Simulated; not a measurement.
# CrS2, r2SCAN +U: a self-consistent calculation at fixed positions

Program: an electronic-structure code (development build), plane waves with its own PAW datasets. The cell is a crystal's, with a point defect. It was generated, and needn't be a real material.

## Input

Lengths are in Å, energies in eV and positions fractional. Keys for the starting density, mixing and convergence are left out.

```yaml
crystal:
  lattice:
    - [1.676168, -3.073893, 0.033398]
    - [-1.75772, 0.904298, 6.426435]
    - [-1.727576, -3.103573, 0.067314]
  atoms:
    - { symbol: Cr, position: [0.007977, 0.971558, 0.972297] }
    - { symbol: S, position: [0.476607, 0.77396, 0.812033] }
    - { symbol: S, position: [0.500579, 0.201777, 0.219885] }
kpoints:
  mp_grid: { grid: [6, 3, 6], shift: [0.5, 0.5, 0.5] }
magnetization:
  spin_polarized: true
scf:
  occupations: { method: fermi_dirac }
hamiltonian:
  pseudopotentials: { kind: paw }
  xc: r2scan
  hubbard:
    projectors: all-electron-ortho-atomic
    sites: [{ species: Cr, l: d, u_eff: 1.76 }]
basis:
  ecutwfc: 500
```

## Result

- Free energy: -5194.9392 eV per cell, -1731.6464 eV per atom (its zero depends on the PAW datasets)
- Energy extrapolated to zero smearing: -5194.9120 eV per cell
- Valence electrons: 26
- k-points at the start of the run: 54
- Spin: collinear
- Total spin moment of the cell: about 2.1 μB

Electrons near each atom are the smooth valence density's integral over a sphere (radii in Å: Cr 1.40, S 1.32). The spheres may overlap, only waves up to 11 Å⁻¹ are summed, and the values aren't ionic charges. The spin moments are the program's own, from other spheres that don't overlap.

| Atom | Electrons | Spin moment, μB |
|---|---|---|
| Cr 1 | 13.38 | 2.72 |
| S 2 | 5.35 | -0.33 |
| S 3 | 5.19 | -0.44 |

Eigenvalues of the Hubbard occupation matrices (spin up; spin down):

- Cr 1 3d: 0.56 0.57 0.92 0.93 0.95; 0.06 0.08 0.09 0.23 0.30

Long-wave Fourier components of the smooth valence density, as the integral over the cell of the density times exp(-iG·r), in electrons:

| h k l | d, Å | Re | Im |
|---|---|---|---|
| 0 1 0 | 6.423 | 14.5 | 2.38 |
| 0 2 0 | 3.211 | 4.07 | 2.65 |
| 1 0 1 | 3.064 | 8.22 | 1.19 |
| 0 0 1 | 2.951 | 10.5 | 1.49 |
| 1 -1 0 | 2.926 | 7.41 | -2.07 |
| 1 -1 1 | 2.912 | 4.22 | 0.02 |
| 0 1 1 | 2.893 | 4.31 | 3.29 |
| 1 0 0 | 2.828 | 4.29 | -0.81 |
| 1 1 1 | 2.639 | 11.7 | 2.71 |
| 1 -2 0 | 2.523 | 10.5 | -3.48 |
| 0 1 -1 | 2.510 | 11.7 | 0.66 |
| 0 2 1 | 2.407 | 4.58 | 3.92 |
| 1 -2 1 | 2.371 | 6.78 | -1.63 |
| 1 1 0 | 2.346 | 7.17 | 0.89 |

This state isn't known to be the ground state.
